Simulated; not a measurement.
# Zn2Fe4N8, r2SCAN: a self-consistent calculation at fixed positions

Program: an electronic-structure code (development build), plane waves with its own PAW datasets. The cell is a known structure type with other elements put in, at an estimated volume. It was generated, and needn't be a real material.

## Input

Lengths are in Å, energies in eV and positions fractional. Keys for the starting density, mixing and convergence are left out.

```yaml
crystal:
  lattice:
    - [0.0, 4.281431, 4.281431]
    - [4.281431, 0.0, 4.281431]
    - [4.281431, 4.281431, 0.0]
  atoms:
    - { symbol: Zn, position: [0.0, 0.0, 0.0] }
    - { symbol: Zn, position: [0.25, 0.25, 0.25] }
    - { symbol: Fe, position: [0.625, 0.625, 0.625] }
    - { symbol: Fe, position: [0.125, 0.625, 0.625] }
    - { symbol: Fe, position: [0.625, 0.625, 0.125] }
    - { symbol: Fe, position: [0.625, 0.125, 0.625] }
    - { symbol: "N", position: [0.375, 0.375, 0.375] }
    - { symbol: "N", position: [0.375, 0.875, 0.875] }
    - { symbol: "N", position: [0.375, 0.375, 0.875] }
    - { symbol: "N", position: [0.875, 0.375, 0.875] }
    - { symbol: "N", position: [0.875, 0.375, 0.375] }
    - { symbol: "N", position: [0.875, 0.875, 0.875] }
    - { symbol: "N", position: [0.375, 0.875, 0.375] }
    - { symbol: "N", position: [0.875, 0.875, 0.375] }
kpoints:
  mp_grid: { grid: [4, 4, 4], shift: [0.0, 0.0, 0.0] }
magnetization:
  spin_polarized: false
scf:
  occupations: { method: fermi_dirac }
  lower_state_search: "off"
hamiltonian:
  pseudopotentials: { kind: paw }
  xc: r2scan
basis:
  ecutwfc: 500
```

## Result

- Free energy: -27659.0044 eV per cell, -1975.6432 eV per atom (its zero depends on the PAW datasets)
- Energy extrapolated to zero smearing: -27658.6704 eV per cell
- Valence electrons: 128
- k-points at the start of the run: 8
- Spin: not polarised

Electrons near each atom are the smooth valence density's integral over a sphere (radii in Å: Zn 1.40, Fe 1.40, N 1.02). The spheres may overlap, only waves up to 11 Å⁻¹ are summed, and the values aren't ionic charges.

| Atom | Electrons |
|---|---|
| Zn 1 | 12.69 |
| Zn 2 | 12.69 |
| Fe 3 | 15.71 |
| Fe 4 | 15.71 |
| Fe 5 | 15.71 |
| Fe 6 | 15.71 |
| N 7 | 4.66 |
| N 8 | 4.66 |
| N 9 | 4.66 |
| N 10 | 4.66 |
| N 11 | 4.66 |
| N 12 | 4.66 |
| N 13 | 4.66 |
| N 14 | 4.66 |

Long-wave Fourier components of the smooth valence density, as its integral over the cell times exp(-iG·r), in electrons:

| h k l | d, Å | Re | Im |
|---|---|---|---|
| 0 0 1 | 4.944 | -9.26 | 9.26 |
| 0 1 0 | 4.944 | -9.26 | 9.26 |
| 1 0 0 | 4.944 | -9.26 | 9.26 |
| 1 1 1 | 4.944 | -9.26 | -9.26 |
| 0 1 -1 | 3.027 | 16.7 | 0.00 |
| 1 0 -1 | 3.027 | 16.7 | 0.00 |
| 1 1 2 | 3.027 | 16.7 | 0.00 |
| 1 2 1 | 3.027 | 16.7 | 0.00 |
| 1 -1 0 | 3.027 | 16.7 | 0.00 |
| 2 1 1 | 3.027 | 16.7 | 0.00 |
| 0 1 2 | 2.582 | 22.3 | 22.3 |
| 0 2 1 | 2.582 | 22.3 | 22.3 |
| 1 0 2 | 2.582 | 22.3 | 22.3 |
| 1 1 -1 | 2.582 | 22.3 | -22.3 |

This state isn't known to be the ground state.
